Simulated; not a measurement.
# S8Na4, PBE: a self-consistent calculation at fixed positions

Program: an electronic-structure code (development build), plane waves with its own PAW datasets. The cell is a known structure type with other elements put in, at an estimated volume. It was generated, and needn't be a real material.

## Input

Lengths are in Å, energies in eV and positions fractional. Keys for the starting density, mixing and convergence are left out.

```yaml
crystal:
  lattice:
    - [3.905646, 0.0, 0.0]
    - [0.0, 7.763121, 0.0]
    - [0.0, -0.010867, 7.783343]
  atoms:
    - { symbol: S, position: [0.2378, 0.12551, 0.6343] }
    - { symbol: S, position: [0.7378, 0.37449, 0.3657] }
    - { symbol: S, position: [0.7622, 0.87449, 0.3657] }
    - { symbol: S, position: [0.2622, 0.62551, 0.6343] }
    - { symbol: S, position: [0.1555, 0.39314, 0.99751] }
    - { symbol: S, position: [0.6555, 0.10686, 0.00249] }
    - { symbol: S, position: [0.8445, 0.60686, 0.00249] }
    - { symbol: S, position: [0.3445, 0.89314, 0.99751] }
    - { symbol: Na, position: [0.21216, 0.12971, 0.27652] }
    - { symbol: Na, position: [0.71216, 0.37029, 0.72348] }
    - { symbol: Na, position: [0.78784, 0.87029, 0.72348] }
    - { symbol: Na, position: [0.28784, 0.62971, 0.27652] }
kpoints:
  mp_grid: { grid: [5, 3, 3], shift: [0.5, 0.5, 0.0] }
magnetization:
  spin_polarized: false
scf:
  occupations: { method: fermi_dirac }
  lower_state_search: "off"
hamiltonian:
  pseudopotentials: { kind: paw }
  xc: pbe
basis:
  ecutwfc: 420
```

## Result

- Free energy: -13161.8293 eV per cell, -1096.8191 eV per atom (its zero depends on the PAW datasets)
- Energy extrapolated to zero smearing: -13161.5995 eV per cell
- Valence electrons: 84
- k-points at the start of the run: 15
- Spin: not polarised

Electrons near each atom are the smooth valence density's integral over a sphere (radii in Å: S 1.32, Na 1.40). The spheres may overlap, only waves up to 11 Å⁻¹ are summed, and the values aren't ionic charges.

| Atom | Electrons |
|---|---|
| S 1 | 4.99 |
| S 2 | 4.99 |
| S 3 | 4.99 |
| S 4 | 4.99 |
| S 5 | 5.26 |
| S 6 | 5.26 |
| S 7 | 5.26 |
| S 8 | 5.26 |
| Na 9 | 8.39 |
| Na 10 | 8.39 |
| Na 11 | 8.39 |
| Na 12 | 8.39 |

Long-wave Fourier components of the smooth valence density, as its integral over the cell times exp(-iG·r), in electrons:

| h k l | d, Å | Re | Im |
|---|---|---|---|
| 0 0 1 | 7.783 | 1.22 | 0.00 |
| 0 0 2 | 3.892 | -15.0 | 0.00 |
| 0 2 0 | 3.882 | 1.45 | 0.00 |
| 1 0 1 | 3.491 | -17.1 | 0.00 |
| 1 0 -1 | 3.491 | 17.1 | 0.00 |
| 1 1 0 | 3.489 | -0.28 | 0.00 |
| 1 -1 0 | 3.489 | -0.28 | 0.00 |
| 0 2 -1 | 3.475 | 21.5 | 0.00 |
| 0 2 1 | 3.472 | -15.0 | 0.00 |
| 1 1 -1 | 3.184 | -1.95 | 0.00 |
| 1 -1 1 | 3.184 | -1.95 | 0.00 |
| 1 1 1 | 3.183 | -10.0 | 0.00 |
| 1 -1 -1 | 3.183 | -10.0 | 0.00 |
| 1 0 2 | 2.757 | -0.22 | 0.00 |

This state isn't known to be the ground state.
